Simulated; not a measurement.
# B2Ag2Sr, r2SCAN: a self-consistent calculation at fixed positions

Program: an electronic-structure code (development build), plane waves with its own PAW datasets. The cell is a known structure type with other elements put in, then strained and with its atoms displaced. It was generated, and needn't be a real material.

## Input

Lengths are in Å, energies in eV and positions fractional. Keys for the starting density, mixing and convergence are left out.

```yaml
crystal:
  lattice:
    - [0.005253, 4.015978, -0.001662]
    - [4.023558, 0.005253, 0.000997]
    - [2.013212, 2.012604, -4.807712]
  atoms:
    - { symbol: B, position: [0.327918, 0.373624, 0.231996] }
    - { symbol: B, position: [0.649852, 0.62371, 0.728488] }
    - { symbol: Ag, position: [0.736644, 0.255317, 0.52091] }
    - { symbol: Ag, position: [0.321469, 0.846737, 0.458409] }
    - { symbol: Sr, position: [0.96166, 0.019519, 0.025181] }
kpoints:
  mp_grid: { grid: [5, 5, 4], shift: [0.0, 0.5, 0.5] }
magnetization:
  spin_polarized: false
scf:
  occupations: { method: fermi_dirac }
  lower_state_search: "off"
hamiltonian:
  pseudopotentials: { kind: paw }
  xc: r2scan
basis:
  ecutwfc: 500
```

## Result

- Free energy: -19072.3910 eV per cell, -3814.4782 eV per atom (its zero depends on the PAW datasets)
- Energy extrapolated to zero smearing: -19072.3471 eV per cell
- Valence electrons: 54
- k-points at the start of the run: 50
- Spin: not polarised

Electrons near each atom are the smooth valence density's integral over a sphere (radii in Å: B 1.15, Ag 1.40, Sr 1.40). The spheres may overlap, only waves up to 11 Å⁻¹ are summed, and the values aren't ionic charges.

| Atom | Electrons |
|---|---|
| B 1 | 2.61 |
| B 2 | 2.55 |
| Ag 3 | 18.49 |
| Ag 4 | 18.53 |
| Sr 5 | 8.20 |

Long-wave Fourier components of the smooth valence density, as its integral over the cell times exp(-iG·r), in electrons:

| h k l | d, Å | Re | Im |
|---|---|---|---|
| 0 0 1 | 4.807 | -24.3 | -3.17 |
| 0 1 0 | 3.712 | 11.0 | -3.32 |
| 0 1 1 | 3.711 | 0.57 | -1.29 |
| 1 0 1 | 3.707 | 4.77 | -0.35 |
| 1 0 0 | 3.705 | -3.75 | 2.64 |
| 1 1 1 | 2.846 | -13.9 | 9.98 |
| 1 -1 0 | 2.839 | -17.6 | -1.67 |
| 0 1 -1 | 2.507 | -4.44 | 3.82 |
| 0 1 2 | 2.506 | 2.28 | -0.73 |
| 1 0 2 | 2.506 | 7.23 | -0.07 |
| 1 0 -1 | 2.504 | 14.3 | -1.07 |
| 1 1 2 | 2.449 | 23.2 | -8.22 |
| 1 1 0 | 2.449 | 18.8 | -8.34 |
| 1 -1 1 | 2.445 | 24.0 | 4.95 |

This state isn't known to be the ground state.
